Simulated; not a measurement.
# Dy4Pb2Pd4, r2SCAN: a self-consistent calculation at fixed positions

Program: an electronic-structure code (development build), plane waves with its own PAW datasets. The cell is disordered. It was generated, and needn't be a real material.

## Input

Lengths are in Å, energies in eV and positions fractional. Keys for the starting density, mixing and convergence are left out.

```yaml
crystal:
  lattice:
    - [6.199, -0.091817, -0.875603]
    - [0.546754, 6.71661, 0.058332]
    - [-0.150985, 1.153064, 5.979042]
  atoms:
    - { symbol: Dy, position: [0.510625, 0.375508, 0.871948] }
    - { symbol: Dy, position: [0.965648, 0.145623, 0.797149] }
    - { symbol: Dy, position: [0.148061, 0.76219, 0.492555] }
    - { symbol: Dy, position: [0.417706, 0.823095, 0.978951] }
    - { symbol: Pb, position: [0.976903, 0.363956, 0.320407] }
    - { symbol: Pb, position: [0.753088, 0.036072, 0.23413] }
    - { symbol: Pd, position: [0.696535, 0.812931, 0.63207] }
    - { symbol: Pd, position: [0.288728, 0.132969, 0.217096] }
    - { symbol: Pd, position: [0.971675, 0.71444, 0.024619] }
    - { symbol: Pd, position: [0.580264, 0.332614, 0.417661] }
kpoints:
  mp_grid: { grid: [3, 3, 3], shift: [0.0, 0.5, 0.0] }
magnetization:
  spin_polarized: false
scf:
  occupations: { method: fermi_dirac }
  lower_state_search: standard
hamiltonian:
  pseudopotentials: { kind: paw }
  xc: r2scan
basis:
  ecutwfc: 500
```

## Result

- Free energy: -94240.6465 eV per cell, -9424.0647 eV per atom (its zero depends on the PAW datasets)
- Energy extrapolated to zero smearing: -94239.9808 eV per cell
- Valence electrons: 180
- k-points at the start of the run: 14
- Spin: not polarised

Electrons near each atom are the smooth valence density's integral over a sphere (radii in Å: Dy 1.40, Pb 1.40, Pd 1.40). The spheres may overlap, only waves up to 11 Å⁻¹ are summed, and the values aren't ionic charges.

| Atom | Electrons |
|---|---|
| Dy 1 | 17.88 |
| Dy 2 | 17.89 |
| Dy 3 | 17.85 |
| Dy 4 | 17.90 |
| Pb 5 | 12.30 |
| Pb 6 | 12.38 |
| Pd 7 | 17.27 |
| Pd 8 | 17.40 |
| Pd 9 | 17.32 |
| Pd 10 | 17.34 |

Long-wave Fourier components of the smooth valence density, as its integral over the cell times exp(-iG·r), in electrons:

| h k l | d, Å | Re | Im |
|---|---|---|---|
| 0 1 0 | 6.577 | 16.9 | -0.01 |
| 1 0 0 | 6.145 | -0.60 | 6.11 |
| 0 0 1 | 5.875 | 7.43 | -5.92 |
| 0 1 1 | 4.922 | -9.69 | 0.73 |
| 1 1 0 | 4.732 | 14.4 | 9.58 |
| 1 0 -1 | 4.692 | 6.74 | -4.75 |
| 1 -1 0 | 4.282 | 1.07 | -14.0 |
| 1 -1 -1 | 3.995 | 23.1 | -18.5 |
| 0 1 -1 | 3.987 | 20.3 | 6.69 |
| 1 0 1 | 3.908 | -17.0 | -12.4 |
| 1 1 1 | 3.705 | -2.04 | 7.48 |
| 1 1 -1 | 3.666 | -11.5 | -26.3 |
| 0 2 0 | 3.288 | -46.2 | 19.5 |
| 0 2 1 | 3.165 | -3.38 | -22.9 |

This state isn't known to be the ground state.
